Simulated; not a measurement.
# Ba2Hg2F8, RPBE with spin-orbit coupling: a self-consistent calculation at fixed positions

Program: an electronic-structure code (development build), plane waves with its own PAW datasets. The cell is a known structure type with other elements put in, at an estimated volume. It was generated, and needn't be a real material.

## Input

Lengths are in Å, energies in eV and positions fractional. Keys for the starting density, mixing and convergence are left out.

```yaml
crystal:
  lattice:
    - [4.405194, 0.0, 0.0]
    - [2.202597, -7.628061, 0.0]
    - [0.0, 0.0, -6.134574]
  atoms:
    - { symbol: Ba, position: [0.8521, 0.2958, 0.4629] }
    - { symbol: Ba, position: [0.1479, 0.7042, 0.9629] }
    - { symbol: Hg, position: [0.41289, 0.17422, 0.0] }
    - { symbol: Hg, position: [0.58711, 0.82578, 0.5] }
    - { symbol: F, position: [0.3027, 0.3946, 0.2004] }
    - { symbol: F, position: [0.6973, 0.6054, 0.7004] }
    - { symbol: F, position: [0.3297, 0.3406, 0.7377] }
    - { symbol: F, position: [0.6703, 0.6594, 0.2377] }
    - { symbol: F, position: [0.4707, 0.0586, 0.3273] }
    - { symbol: F, position: [0.5293, 0.9414, 0.8273] }
    - { symbol: F, position: [0.9217, 0.1566, 0.0169] }
    - { symbol: F, position: [0.0783, 0.8434, 0.5169] }
kpoints:
  mp_grid: { grid: [4, 3, 3], shift: [0.5, 0.0, 0.0] }
magnetization:
  noncollinear: true
  spin_orbit: true
scf:
  occupations: { method: fermi_dirac }
hamiltonian:
  pseudopotentials: { kind: paw_fr }
  xc: rpbe
basis:
  ecutwfc: 420
```

## Result

- Free energy: -46154.6997 eV per cell, -3846.2250 eV per atom (its zero depends on the PAW datasets)
- Energy extrapolated to zero smearing: -46154.6997 eV per cell
- Valence electrons: 116
- k-points at the start of the run: 12
- Spin: spinor wavefunctions, with every site's spin moment under 0.01 μB

Electrons near each atom are the smooth valence density's integral over a sphere (radii in Å: Ba 1.40, Hg 1.40, F 0.96). The spheres may overlap, only waves up to 11 Å⁻¹ are summed, and the values aren't ionic charges.

| Atom | Electrons |
|---|---|
| Ba 1 | 7.29 |
| Ba 2 | 7.29 |
| Hg 3 | 18.88 |
| Hg 4 | 18.88 |
| F 5 | 6.74 |
| F 6 | 6.74 |
| F 7 | 6.74 |
| F 8 | 6.74 |
| F 9 | 6.75 |
| F 10 | 6.75 |
| F 11 | 6.72 |
| F 12 | 6.72 |

Long-wave Fourier components of the smooth valence density, as its integral over the cell times exp(-iG·r), in electrons:

| h k l | d, Å | Re | Im |
|---|---|---|---|
| 0 1 0 | 7.628 | 14.3 | 0.00 |
| 0 1 1 | 4.780 | -4.71 | -27.6 |
| 0 1 -1 | 4.780 | 4.71 | -27.6 |
| 1 0 0 | 4.232 | -31.2 | 0.00 |
| 1 1 0 | 4.232 | -31.2 | 0.00 |
| 0 2 0 | 3.814 | -23.1 | 0.00 |
| 1 0 1 | 3.484 | -0.01 | -17.3 |
| 1 0 -1 | 3.484 | 0.01 | -17.3 |
| 1 1 1 | 3.484 | 0.01 | 17.3 |
| 1 1 -1 | 3.484 | -0.01 | 17.3 |
| 1 2 0 | 3.330 | 6.84 | 0.00 |
| 1 -1 0 | 3.330 | 6.84 | 0.00 |
| 0 2 1 | 3.239 | -6.84 | -30.2 |
| 0 2 -1 | 3.239 | 6.84 | -30.2 |

This state isn't known to be the ground state.
